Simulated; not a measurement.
# Cu2Ag5S4Re, PBE: a self-consistent calculation at fixed positions

Program: an electronic-structure code (development build), plane waves with its own PAW datasets. The cell is a known structure type with other elements put in, then strained and with its atoms displaced. It was generated, and needn't be a real material.

## Input

Lengths are in Å, energies in eV and positions fractional. Keys for the starting density, mixing and convergence are left out.

```yaml
crystal:
  lattice:
    - [-7.262906, 0.003702, 0.003983]
    - [-0.003364, -0.003435, 6.130983]
    - [-0.004466, 5.469638, 3.062433]
  atoms:
    - { symbol: Cu, position: [0.499722, 0.297308, 0.661546] }
    - { symbol: Cu, position: [0.505054, 0.964409, 0.343666] }
    - { symbol: Ag, position: [0.784686, 0.697094, 0.379831] }
    - { symbol: Ag, position: [0.215666, 0.079091, 0.603113] }
    - { symbol: Ag, position: [0.215813, 0.685152, 0.385379] }
    - { symbol: Ag, position: [0.781185, 0.049242, 0.628066] }
    - { symbol: S, position: [0.996425, 0.112587, 0.290315] }
    - { symbol: S, position: [0.005521, 0.409351, 0.6944] }
    - { symbol: Ag, position: [0.501282, 0.413689, 0.987297] }
    - { symbol: S, position: [0.774413, 0.662751, 0.994409] }
    - { symbol: S, position: [0.234833, 0.642041, 0.999076] }
    - { symbol: Re, position: [0.999156, 0.47706, 0.987575] }
kpoints:
  mp_grid: { grid: [3, 4, 4], shift: [0.5, 0.0, 0.5] }
magnetization:
  spin_polarized: false
scf:
  occupations: { method: fermi_dirac }
  lower_state_search: "off"
hamiltonian:
  pseudopotentials: { kind: paw }
  xc: pbe
basis:
  ecutwfc: 420
```

## Result

- Free energy: -65674.5099 eV per cell, -5472.8758 eV per atom (its zero depends on the PAW datasets)
- Energy extrapolated to zero smearing: -65674.4344 eV per cell
- Valence electrons: 172
- k-points at the start of the run: 24
- Spin: not polarised

Electrons near each atom are the smooth valence density's integral over a sphere (radii in Å: Cu 1.40, Ag 1.40, S 1.32, Re 1.40). The spheres may overlap, only waves up to 11 Å⁻¹ are summed, and the values aren't ionic charges.

| Atom | Electrons |
|---|---|
| Cu 1 | 18.30 |
| Cu 2 | 18.28 |
| Ag 3 | 18.06 |
| Ag 4 | 18.04 |
| Ag 5 | 18.06 |
| Ag 6 | 18.10 |
| S 7 | 5.67 |
| S 8 | 5.76 |
| Ag 9 | 18.14 |
| S 10 | 5.93 |
| S 11 | 5.86 |
| Re 12 | 14.96 |

Long-wave Fourier components of the smooth valence density, as its integral over the cell times exp(-iG·r), in electrons:

| h k l | d, Å | Re | Im |
|---|---|---|---|
| 1 0 0 | 7.263 | -14.0 | 0.70 |
| 0 0 1 | 5.471 | -32.7 | 2.30 |
| 0 1 0 | 5.351 | -1.71 | -3.15 |
| 0 1 1 | 5.346 | -4.83 | -7.04 |
| 1 0 1 | 4.372 | 1.75 | 0.71 |
| 1 0 -1 | 4.368 | 3.49 | 2.86 |
| 1 1 0 | 4.309 | -9.86 | 21.4 |
| 1 1 1 | 4.309 | -4.77 | 15.6 |
| 1 -1 0 | 4.307 | -3.19 | -15.0 |
| 1 -1 -1 | 4.303 | -6.81 | -17.5 |
| 2 0 0 | 3.631 | 3.74 | -1.21 |
| 0 1 -1 | 3.136 | -76.9 | -7.51 |
| 0 1 2 | 3.133 | -73.4 | -10.9 |
| 0 2 1 | 3.066 | 4.66 | 31.9 |

This state isn't known to be the ground state.
